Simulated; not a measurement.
# Ir2Nb2, PBEsol with spin-orbit coupling: a self-consistent calculation at fixed positions

Program: an electronic-structure code (development build), plane waves with its own PAW datasets. The cell is strained, with displaced atoms. It was generated, and needn't be a real material.

## Input

Lengths are in Å, energies in eV and positions fractional. Keys for the starting density, mixing and convergence are left out.

```yaml
crystal:
  lattice:
    - [4.220818, -0.042699, 0.032161]
    - [-0.042699, 4.048587, 0.047504]
    - [0.030851, 0.045569, 3.99358]
  atoms:
    - { symbol: Ir, position: [0.00553, 0.010266, 0.991996], spin: 1, spin_axis: [0.99992, -0.01012, 0.00762] }
    - { symbol: Nb, position: [0.96964, 0.49237, 0.52328], spin: 1, spin_axis: [0.99992, -0.01012, 0.00762] }
    - { symbol: Nb, position: [0.489057, 0.963035, 0.518494], spin: 1, spin_axis: [0.99992, -0.01012, 0.00762] }
    - { symbol: Ir, position: [0.491903, 0.477654, 0.025992], spin: 1, spin_axis: [0.99992, -0.01012, 0.00762] }
kpoints:
  mp_grid: { grid: [4, 5, 5], shift: [0.5, 0.0, 0.0] }
magnetization:
  noncollinear: true
  spin_orbit: true
scf:
  occupations: { method: gaussian, width: 0.0247 }
hamiltonian:
  pseudopotentials: { kind: paw_fr }
  xc: pbesol
basis:
  ecutwfc: 420
```

## Result

- Free energy: -32654.8657 eV per cell, -8163.7164 eV per atom (its zero depends on the PAW datasets)
- Energy extrapolated to zero smearing: -32654.8651 eV per cell
- Valence electrons: 60
- k-points at the start of the run: 100
- Spin: spinor wavefunctions, with every site's spin moment under 0.01 μB

Electrons near each atom are the smooth valence density's integral over a sphere (radii in Å: Ir 1.40, Nb 1.40). The spheres may overlap, only waves up to 11 Å⁻¹ are summed, and the values aren't ionic charges.

| Atom | Electrons |
|---|---|
| Ir 1 | 15.98 |
| Nb 2 | 11.39 |
| Nb 3 | 11.38 |
| Ir 4 | 15.97 |

Long-wave Fourier components of the smooth valence density, as its integral over the cell times exp(-iG·r), in electrons:

| h k l | d, Å | Re | Im |
|---|---|---|---|
| 1 0 0 | 4.220 | -0.14 | 0.01 |
| 0 1 0 | 4.047 | -0.14 | -0.93 |
| 0 0 1 | 3.992 | 7.24 | 0.92 |
| 1 -1 0 | 2.952 | 6.40 | -0.45 |
| 1 0 1 | 2.923 | 0.06 | 0.66 |
| 1 1 0 | 2.891 | 6.46 | -2.62 |
| 1 0 -1 | 2.878 | 0.44 | -3.81 |
| 0 1 1 | 2.876 | 0.02 | -1.28 |
| 0 1 -1 | 2.810 | 0.63 | -4.78 |
| 1 -1 -1 | 2.381 | 24.6 | 1.58 |
| 1 1 1 | 2.373 | 24.6 | 1.21 |
| 1 -1 1 | 2.367 | 24.2 | -2.63 |
| 1 1 -1 | 2.312 | 22.4 | 5.10 |
| 2 0 0 | 2.110 | 20.1 | 2.24 |

This state isn't known to be the ground state.
